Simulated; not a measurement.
# SrPt3Al2, r2SCAN: a self-consistent calculation at fixed positions

Program: an electronic-structure code (development build), plane waves with its own PAW datasets. The cell is strained, with displaced atoms. It was generated, and needn't be a real material.

## Input

Lengths are in Å, energies in eV and positions fractional. Keys for the starting density, mixing and convergence are left out.

```yaml
crystal:
  lattice:
    - [5.811148, 0.005684, 0.038995]
    - [-2.900651, 4.929673, -0.064336]
    - [0.026813, -0.035601, 3.936243]
  atoms:
    - { symbol: Sr, position: [0.020403, 0.968205, 0.05455] }
    - { symbol: Pt, position: [0.489876, 0.019462, 0.468264] }
    - { symbol: Pt, position: [0.537765, 0.522158, 0.517759] }
    - { symbol: Pt, position: [0.005227, 0.449774, 0.567258] }
    - { symbol: Al, position: [0.709497, 0.384377, 0.062781] }
    - { symbol: Al, position: [0.280785, 0.655919, 0.025206] }
kpoints:
  mp_grid: { grid: [4, 4, 5], shift: [0.0, 0.0, 0.0] }
magnetization:
  spin_polarized: false
scf:
  occupations: { method: methfessel_paxton, width: 0.0126 }
  lower_state_search: "off"
hamiltonian:
  pseudopotentials: { kind: paw }
  xc: r2scan
basis:
  ecutwfc: 500
```

## Result

- Free energy: -42251.2252 eV per cell, -7041.8709 eV per atom (its zero depends on the PAW datasets)
- Energy extrapolated to zero smearing: -42251.2251 eV per cell
- Valence electrons: 70
- k-points at the start of the run: 42
- Spin: not polarised

Electrons near each atom are the smooth valence density's integral over a sphere (radii in Å: Sr 1.40, Pt 1.40, Al 1.40). The spheres may overlap, only waves up to 11 Å⁻¹ are summed, and the values aren't ionic charges.

| Atom | Electrons |
|---|---|
| Sr 1 | 8.10 |
| Pt 2 | 17.10 |
| Pt 3 | 17.07 |
| Pt 4 | 17.23 |
| Al 5 | 2.66 |
| Al 6 | 2.53 |

Long-wave Fourier components of the smooth valence density, as its integral over the cell times exp(-iG·r), in electrons:

| h k l | d, Å | Re | Im |
|---|---|---|---|
| 1 0 0 | 5.011 | -8.13 | 1.13 |
| 1 -1 0 | 5.002 | -8.98 | -1.77 |
| 0 1 0 | 4.932 | -9.21 | -2.66 |
| 0 0 1 | 3.936 | -30.5 | 1.57 |
| 1 -1 1 | 3.125 | 10.4 | -4.14 |
| 0 1 -1 | 3.104 | 12.3 | 13.2 |
| 1 0 1 | 3.099 | 15.4 | 2.04 |
| 1 0 -1 | 3.091 | 16.1 | -6.40 |
| 1 -1 -1 | 3.062 | 15.3 | 0.40 |
| 0 1 1 | 3.049 | 14.6 | -5.23 |
| 2 -1 0 | 2.905 | -4.94 | 8.35 |
| 1 1 0 | 2.864 | -5.84 | -5.89 |
| 1 -2 0 | 2.859 | -7.73 | -11.8 |
| 2 0 0 | 2.506 | 28.9 | -4.53 |

This state isn't known to be the ground state.
